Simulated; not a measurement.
# Sr2Hf2O6, PBE: a self-consistent calculation at fixed positions

Program: an electronic-structure code (development build), plane waves with its own PAW datasets. The cell is strained, with displaced atoms. It was generated, and needn't be a real material.

## Input

Lengths are in Å, energies in eV and positions fractional. Keys for the starting density, mixing and convergence are left out.

```yaml
crystal:
  lattice:
    - [4.042801, 9.6e-05, -4.043119]
    - [0.000119, 4.042483, 2.2e-05]
    - [4.043484, 0.000141, 4.043802]
  atoms:
    - { symbol: Sr, position: [0.000346, 0.991939, 0.00339] }
    - { symbol: Sr, position: [0.497528, 0.997819, 0.497184] }
    - { symbol: Hf, position: [0.001407, 0.490517, 0.498507] }
    - { symbol: Hf, position: [0.491257, 0.505428, 0.000995] }
    - { symbol: O, position: [0.243083, 0.50226, 0.242601] }
    - { symbol: O, position: [0.752045, 0.493202, 0.744327] }
    - { symbol: O, position: [0.247852, 0.505038, 0.748249] }
    - { symbol: O, position: [0.753544, 0.508203, 0.250953] }
    - { symbol: O, position: [0.005174, 0.006926, 0.49524] }
    - { symbol: O, position: [0.497966, 0.987004, 0.994348] }
kpoints:
  mp_grid: { grid: [3, 5, 3], shift: [0.0, 0.5, 0.0] }
magnetization:
  spin_polarized: false
scf:
  occupations: { method: fermi_dirac }
  lower_state_search: "off"
hamiltonian:
  pseudopotentials: { kind: paw }
  xc: pbe
basis:
  ecutwfc: 420
```

## Result

- Free energy: -41953.2415 eV per cell, -4195.3241 eV per atom (its zero depends on the PAW datasets)
- Energy extrapolated to zero smearing: -41953.2415 eV per cell
- Valence electrons: 108
- k-points at the start of the run: 23
- Spin: not polarised

Electrons near each atom are the smooth valence density's integral over a sphere (radii in Å: Sr 1.40, Hf 1.40, O 0.95). The spheres may overlap, only waves up to 11 Å⁻¹ are summed, and the values aren't ionic charges.

| Atom | Electrons |
|---|---|
| Sr 1 | 8.01 |
| Sr 2 | 8.01 |
| Hf 3 | 24.96 |
| Hf 4 | 24.84 |
| O 5 | 5.83 |
| O 6 | 5.78 |
| O 7 | 5.82 |
| O 8 | 5.79 |
| O 9 | 5.81 |
| O 10 | 5.81 |

Long-wave Fourier components of the smooth valence density, as its integral over the cell times exp(-iG·r), in electrons:

| h k l | d, Å | Re | Im |
|---|---|---|---|
| 0 0 1 | 5.719 | -0.05 | -0.60 |
| 1 0 0 | 5.718 | 0.58 | -1.80 |
| 1 0 -1 | 4.043 | -38.7 | -0.52 |
| 1 0 1 | 4.043 | -38.7 | -1.80 |
| 0 1 0 | 4.043 | -38.7 | 0.38 |
| 0 1 1 | 3.301 | 0.35 | 2.65 |
| 0 1 -1 | 3.301 | -0.36 | 2.44 |
| 1 1 0 | 3.301 | -0.24 | -1.30 |
| 1 -1 0 | 3.301 | -0.65 | 2.99 |
| 0 0 2 | 2.859 | 33.6 | -0.13 |
| 1 -1 -1 | 2.859 | 33.5 | 1.30 |
| 2 0 0 | 2.859 | 33.5 | 1.30 |
| 1 1 -1 | 2.859 | 33.6 | 1.40 |
| 1 1 1 | 2.859 | 33.6 | 2.23 |

This state isn't known to be the ground state.
